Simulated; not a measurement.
# Ru2Zn6, r2SCAN: a self-consistent calculation at fixed positions

Program: an electronic-structure code (development build), plane waves with its own PAW datasets. The cell is strained, with displaced atoms. It was generated, and needn't be a real material.

## Input

Lengths are in Å, energies in eV and positions fractional. Keys for the starting density, mixing and convergence are left out.

```yaml
crystal:
  lattice:
    - [0.003533, 3.856573, -0.04815]
    - [3.82183, 0.003533, -0.025106]
    - [1.964475, 2.029388, -7.921423]
  atoms:
    - { symbol: Ru, position: [0.152085, 0.118754, 0.765539] }
    - { symbol: Ru, position: [0.930665, 0.872173, 0.2254] }
    - { symbol: Zn, position: [0.485633, 0.982711, 0.004305] }
    - { symbol: Zn, position: [0.992068, 0.492194, 0.008858] }
    - { symbol: Zn, position: [0.773176, 0.260573, 0.498419] }
    - { symbol: Zn, position: [0.24232, 0.764876, 0.516259] }
    - { symbol: Zn, position: [0.653818, 0.620712, 0.737252] }
    - { symbol: Zn, position: [0.40125, 0.34354, 0.267237] }
kpoints:
  mp_grid: { grid: [5, 5, 3], shift: [0.5, 0.5, 0.0] }
magnetization:
  spin_polarized: false
scf:
  occupations: { method: gaussian, width: 0.0833 }
  lower_state_search: "off"
hamiltonian:
  pseudopotentials: { kind: paw }
  xc: r2scan
basis:
  ecutwfc: 500
```

## Result

- Free energy: -31736.1901 eV per cell, -3967.0238 eV per atom (its zero depends on the PAW datasets)
- Energy extrapolated to zero smearing: -31736.1817 eV per cell
- Valence electrons: 104
- k-points at the start of the run: 38
- Spin: not polarised

Electrons near each atom are the smooth valence density's integral over a sphere (radii in Å: Ru 1.40, Zn 1.40). The spheres may overlap, only waves up to 11 Å⁻¹ are summed, and the values aren't ionic charges.

| Atom | Electrons |
|---|---|
| Ru 1 | 15.08 |
| Ru 2 | 15.13 |
| Zn 3 | 11.56 |
| Zn 4 | 11.55 |
| Zn 5 | 11.41 |
| Zn 6 | 11.45 |
| Zn 7 | 11.44 |
| Zn 8 | 11.40 |

Long-wave Fourier components of the smooth valence density, as the integral over the cell of the density times exp(-iG·r), in electrons:

| h k l | d, Å | Re | Im |
|---|---|---|---|
| 0 0 1 | 7.882 | 1.62 | 0.24 |
| 0 0 2 | 3.941 | -3.73 | -4.15 |
| 1 0 1 | 3.767 | 3.84 | -2.23 |
| 0 1 1 | 3.725 | 3.60 | 0.73 |
| 1 0 0 | 3.724 | 5.95 | -2.76 |
| 0 1 0 | 3.703 | 4.60 | -0.35 |
| 1 0 2 | 3.147 | 2.16 | -1.28 |
| 0 1 2 | 3.110 | 5.17 | 0.86 |
| 1 0 -1 | 3.072 | 0.31 | 0.86 |
| 0 1 -1 | 3.072 | 2.71 | 2.03 |
| 1 1 1 | 2.716 | 1.44 | -3.67 |
| 1 -1 0 | 2.712 | 0.10 | -9.81 |
| 0 0 3 | 2.627 | -1.67 | -0.54 |
| 1 1 2 | 2.590 | 0.66 | -4.72 |

This state isn't known to be the ground state.
